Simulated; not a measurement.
# Zn4Zr4, PBE: a self-consistent calculation at fixed positions

Program: an electronic-structure code (development build), plane waves with its own PAW datasets. The cell is disordered. It was generated, and needn't be a real material.

## Input

Lengths are in Å, energies in eV and positions fractional. Keys for the starting density, mixing and convergence are left out.

```yaml
crystal:
  lattice:
    - [6.198665, -0.759385, 0.003195]
    - [0.676671, 4.994657, 0.082839]
    - [-0.139758, 0.604298, 5.198045]
  atoms:
    - { symbol: Zn, position: [0.601603, 0.2506, 0.65191] }
    - { symbol: Zn, position: [0.802209, 0.847367, 0.537562] }
    - { symbol: Zn, position: [0.315728, 0.114621, 0.349212] }
    - { symbol: Zn, position: [0.673332, 0.202089, 0.209877] }
    - { symbol: Zr, position: [0.249599, 0.625909, 0.617702] }
    - { symbol: Zr, position: [0.98427, 0.565817, 0.140425] }
    - { symbol: Zr, position: [0.070481, 0.101261, 0.847686] }
    - { symbol: Zr, position: [0.51551, 0.737534, 0.081732] }
kpoints:
  mp_grid: { grid: [3, 4, 4], shift: [0.0, 0.0, 0.5] }
magnetization:
  spin_polarized: false
scf:
  occupations: { method: fermi_dirac }
  lower_state_search: "off"
hamiltonian:
  pseudopotentials: { kind: paw }
  xc: pbe
basis:
  ecutwfc: 420
```

## Result

- Free energy: -30009.6748 eV per cell, -3751.2094 eV per atom (its zero depends on the PAW datasets)
- Energy extrapolated to zero smearing: -30009.5393 eV per cell
- Valence electrons: 96
- k-points at the start of the run: 24
- Spin: not polarised

Electrons near each atom are the smooth valence density's integral over a sphere (radii in Å: Zn 1.40, Zr 1.40). The spheres may overlap, only waves up to 11 Å⁻¹ are summed, and the values aren't ionic charges.

| Atom | Electrons |
|---|---|
| Zn 1 | 11.30 |
| Zn 2 | 11.36 |
| Zn 3 | 11.45 |
| Zn 4 | 11.57 |
| Zr 5 | 10.13 |
| Zr 6 | 10.06 |
| Zr 7 | 10.08 |
| Zr 8 | 10.00 |

Long-wave Fourier components of the smooth valence density, as its integral over the cell times exp(-iG·r), in electrons:

| h k l | d, Å | Re | Im |
|---|---|---|---|
| 1 0 0 | 6.239 | -5.60 | 4.18 |
| 0 0 1 | 5.188 | -7.41 | -5.54 |
| 0 1 0 | 4.999 | 8.74 | -4.90 |
| 1 0 -1 | 4.074 | 1.53 | -5.51 |
| 1 1 0 | 3.936 | -0.15 | 11.5 |
| 1 0 1 | 3.909 | 7.90 | 5.46 |
| 1 -1 0 | 3.868 | -6.32 | -5.34 |
| 0 1 1 | 3.854 | -8.13 | 0.99 |
| 0 1 -1 | 3.390 | -3.96 | 1.77 |
| 1 -1 -1 | 3.305 | 2.07 | -2.78 |
| 1 1 1 | 3.254 | -1.88 | -4.29 |
| 2 0 0 | 3.119 | -5.43 | -8.52 |
| 1 1 -1 | 3.030 | 7.14 | -30.1 |
| 1 -1 1 | 2.930 | -10.5 | 15.6 |

This state isn't known to be the ground state.
